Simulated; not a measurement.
# Cl2Mg, BLYP: a self-consistent calculation at fixed positions

Program: an electronic-structure code (development build), plane waves with its own PAW datasets. The cell matches entry 8103685 of the Crystallography Open Database, at 1.004 times its volume per atom.

## Input

Lengths are in Å, energies in eV and positions fractional. Keys for the starting density, mixing and convergence are left out.

```yaml
crystal:
  lattice:
    - [3.646018, 0.0, 0.0]
    - [-1.823009, 3.157545, 0.0]
    - [0.0, 0.0, 5.935168]
  atoms:
    - { symbol: Cl, position: [0.3333, 0.6667, 0.23] }
    - { symbol: Cl, position: [0.6667, 0.3333, 0.77] }
    - { symbol: Mg, position: [0.0, 0.0, 0.0] }
kpoints:
  mp_grid: { grid: [6, 6, 3], shift: [0.0, 0.0, 0.5] }
magnetization:
  spin_polarized: false
scf:
  occupations: { method: fermi_dirac }
  lower_state_search: "off"
hamiltonian:
  pseudopotentials: { kind: paw }
  xc: blyp
basis:
  ecutwfc: 420
```

## Result

- Free energy: -4101.7997 eV per cell, -1367.2666 eV per atom (its zero depends on the PAW datasets)
- Energy extrapolated to zero smearing: -4101.7997 eV per cell
- Valence electrons: 24
- k-points at the start of the run: 34
- Spin: not polarised

Electrons near each atom are the smooth valence density's integral over a sphere (radii in Å: Cl 1.28, Mg 1.40). The spheres may overlap, only waves up to 11 Å⁻¹ are summed, and the values aren't ionic charges.

| Atom | Electrons |
|---|---|
| Cl 1 | 6.29 |
| Cl 2 | 6.29 |
| Mg 3 | 9.02 |

Long-wave Fourier components of the smooth valence density, as its integral over the cell times exp(-iG·r), in electrons:

| h k l | d, Å | Re | Im |
|---|---|---|---|
| 0 0 1 | 5.935 | 10.2 | 0.00 |
| 0 1 0 | 3.158 | 3.39 | 0.00 |
| 1 0 0 | 3.158 | 3.39 | 0.00 |
| 1 -1 0 | 3.158 | 3.38 | 0.00 |
| 0 0 2 | 2.968 | 0.37 | 0.00 |
| 0 1 1 | 2.788 | 11.9 | 0.00 |
| 0 1 -1 | 2.788 | 0.95 | 0.00 |
| 1 0 1 | 2.788 | 0.95 | 0.00 |
| 1 0 -1 | 2.788 | 11.9 | 0.00 |
| 1 -1 1 | 2.788 | 11.9 | 0.00 |
| 1 -1 -1 | 2.788 | 0.95 | 0.00 |
| 0 1 2 | 2.162 | 8.69 | 0.00 |
| 0 1 -2 | 2.162 | 6.86 | 0.00 |
| 1 0 2 | 2.162 | 6.86 | 0.00 |

This state isn't known to be the ground state.
